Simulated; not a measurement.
# CrOCs3, r2SCAN: a self-consistent calculation at fixed positions

Program: an electronic-structure code (development build), plane waves with its own PAW datasets. The cell is a known structure type with other elements put in, at an estimated volume. It was generated, and needn't be a real material.

## Input

Lengths are in Å, energies in eV and positions fractional. Keys for the starting density, mixing and convergence are left out.

```yaml
crystal:
  lattice:
    - [5.56877883, 0.0, 0.0]
    - [0.0, 5.56877883, 0.0]
    - [0.0, 0.0, 5.56877883]
  atoms:
    - { symbol: Cr, position: [0.0, 0.0, 0.0] }
    - { symbol: O, position: [0.5, 0.5, 0.5] }
    - { symbol: Cs, position: [0.5, 0.5, 0.0] }
    - { symbol: Cs, position: [0.0, 0.5, 0.5] }
    - { symbol: Cs, position: [0.5, 0.0, 0.5] }
kpoints:
  mp_grid: { grid: [3, 3, 3], shift: [0.0, 0.0, 0.0] }
magnetization:
  spin_polarized: false
scf:
  occupations: { method: methfessel_paxton, width: 0.0171 }
  lower_state_search: "off"
hamiltonian:
  pseudopotentials: { kind: paw }
  xc: r2scan
basis:
  ecutwfc: 500
```

## Result

- Free energy: -21002.3585 eV per cell, -4200.4717 eV per atom (its zero depends on the PAW datasets)
- Energy extrapolated to zero smearing: -21002.3577 eV per cell
- Valence electrons: 47
- k-points at the start of the run: 4
- Spin: not polarised

Electrons near each atom are the smooth valence density's integral over a sphere (radii in Å: Cr 1.40, O 0.95, Cs 1.40). The spheres may overlap, only waves up to 11 Å⁻¹ are summed, and the values aren't ionic charges.

| Atom | Electrons |
|---|---|
| Cr 1 | 12.79 |
| O 2 | 5.61 |
| Cs 3 | 6.73 |
| Cs 4 | 6.73 |
| Cs 5 | 6.73 |

Long-wave Fourier components of the smooth valence density, as its integral over the cell times exp(-iG·r), in electrons:

| h k l | d, Å | Re | Im |
|---|---|---|---|
| 0 1 1 | 3.938 | 11.7 | 0.00 |
| 0 1 -1 | 3.938 | 11.7 | 0.00 |
| 1 0 1 | 3.938 | 11.7 | 0.00 |
| 1 0 -1 | 3.938 | 11.7 | 0.00 |
| 1 1 0 | 3.938 | 11.7 | 0.00 |
| 1 -1 0 | 3.938 | 11.7 | 0.00 |
| 1 1 1 | 3.215 | 15.1 | 0.00 |
| 1 1 -1 | 3.215 | 15.1 | 0.00 |
| 1 -1 1 | 3.215 | 15.1 | 0.00 |
| 1 -1 -1 | 3.215 | 15.1 | 0.00 |
| 0 0 2 | 2.784 | 21.0 | 0.00 |
| 0 2 0 | 2.784 | 21.0 | 0.00 |
| 2 0 0 | 2.784 | 21.0 | 0.00 |
| 0 1 2 | 2.490 | 2.47 | 0.00 |

This state isn't known to be the ground state.
